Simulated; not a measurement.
# Ta4Al12, r2SCAN: a self-consistent calculation at fixed positions

Program: an electronic-structure code (development build), plane waves with its own PAW datasets. The cell is disordered. It was generated, and needn't be a real material.

## Input

Lengths are in Å, energies in eV and positions fractional. Keys for the starting density, mixing and convergence are left out.

```yaml
crystal:
  lattice:
    - [7.625429, -0.614902, 0.276011]
    - [-0.553822, 5.502908, 1.017205]
    - [0.436011, -0.941636, 6.736784]
  atoms:
    - { symbol: Ta, position: [0.379593, 0.73985, 0.949913] }
    - { symbol: Ta, position: [0.027687, 0.15288, 0.077187] }
    - { symbol: Ta, position: [0.6219, 0.096012, 0.174743] }
    - { symbol: Ta, position: [0.37226, 0.074444, 0.56406] }
    - { symbol: Al, position: [0.859521, 0.432822, 0.345552] }
    - { symbol: Al, position: [0.059813, 0.755275, 0.510433] }
    - { symbol: Al, position: [0.923546, 0.150982, 0.602741] }
    - { symbol: Al, position: [0.386875, 0.247775, 0.938794] }
    - { symbol: Al, position: [0.801351, 0.400057, 0.857322] }
    - { symbol: Al, position: [0.636581, 0.592656, 0.162582] }
    - { symbol: Al, position: [0.793235, 0.841285, 0.868681] }
    - { symbol: Al, position: [0.761526, 0.814294, 0.436408] }
    - { symbol: Al, position: [0.142604, 0.454596, 0.73999] }
    - { symbol: Al, position: [0.567243, 0.507859, 0.665661] }
    - { symbol: Al, position: [0.011691, 0.660495, 0.040767] }
    - { symbol: Al, position: [0.181392, 0.383738, 0.384484] }
kpoints:
  mp_grid: { grid: [3, 3, 3], shift: [0.0, 0.0, 0.0] }
magnetization:
  spin_polarized: false
scf:
  occupations: { method: fermi_dirac }
  lower_state_search: "off"
hamiltonian:
  pseudopotentials: { kind: paw }
  xc: r2scan
basis:
  ecutwfc: 500
```

## Result

- Free energy: -46253.2721 eV per cell, -2890.8295 eV per atom (its zero depends on the PAW datasets)
- Energy extrapolated to zero smearing: -46253.1299 eV per cell
- Valence electrons: 88
- k-points at the start of the run: 14
- Spin: not polarised

Electrons near each atom are the smooth valence density's integral over a sphere (radii in Å: Ta 1.40, Al 1.40). The spheres may overlap, only waves up to 11 Å⁻¹ are summed, and the values aren't ionic charges.

| Atom | Electrons |
|---|---|
| Ta 1 | 11.05 |
| Ta 2 | 11.11 |
| Ta 3 | 11.15 |
| Ta 4 | 10.92 |
| Al 5 | 2.60 |
| Al 6 | 2.31 |
| Al 7 | 2.52 |
| Al 8 | 2.35 |
| Al 9 | 2.55 |
| Al 10 | 2.42 |
| Al 11 | 2.44 |
| Al 12 | 2.50 |
| Al 13 | 2.51 |
| Al 14 | 2.33 |
| Al 15 | 2.47 |
| Al 16 | 2.32 |

Long-wave Fourier components of the smooth valence density, as its integral over the cell times exp(-iG·r), in electrons:

| h k l | d, Å | Re | Im |
|---|---|---|---|
| 1 0 0 | 7.490 | -6.74 | -4.23 |
| 0 0 1 | 6.763 | 13.5 | -4.15 |
| 0 1 0 | 5.532 | 15.2 | -7.94 |
| 1 0 1 | 5.345 | 12.7 | -1.10 |
| 1 -1 0 | 4.878 | -8.90 | 5.58 |
| 1 0 -1 | 4.747 | -8.02 | 4.81 |
| 0 1 1 | 4.408 | -8.14 | -2.52 |
| 0 1 -1 | 4.167 | 7.28 | 8.99 |
| 1 1 0 | 4.118 | -2.65 | -7.13 |
| 1 -1 1 | 4.008 | 2.86 | 19.6 |
| 1 -1 -1 | 3.907 | -6.05 | 14.5 |
| 2 0 0 | 3.745 | 7.42 | 5.11 |
| 1 1 1 | 3.699 | 19.1 | -5.32 |
| 2 0 1 | 3.455 | -6.70 | -7.48 |

This state isn't known to be the ground state.
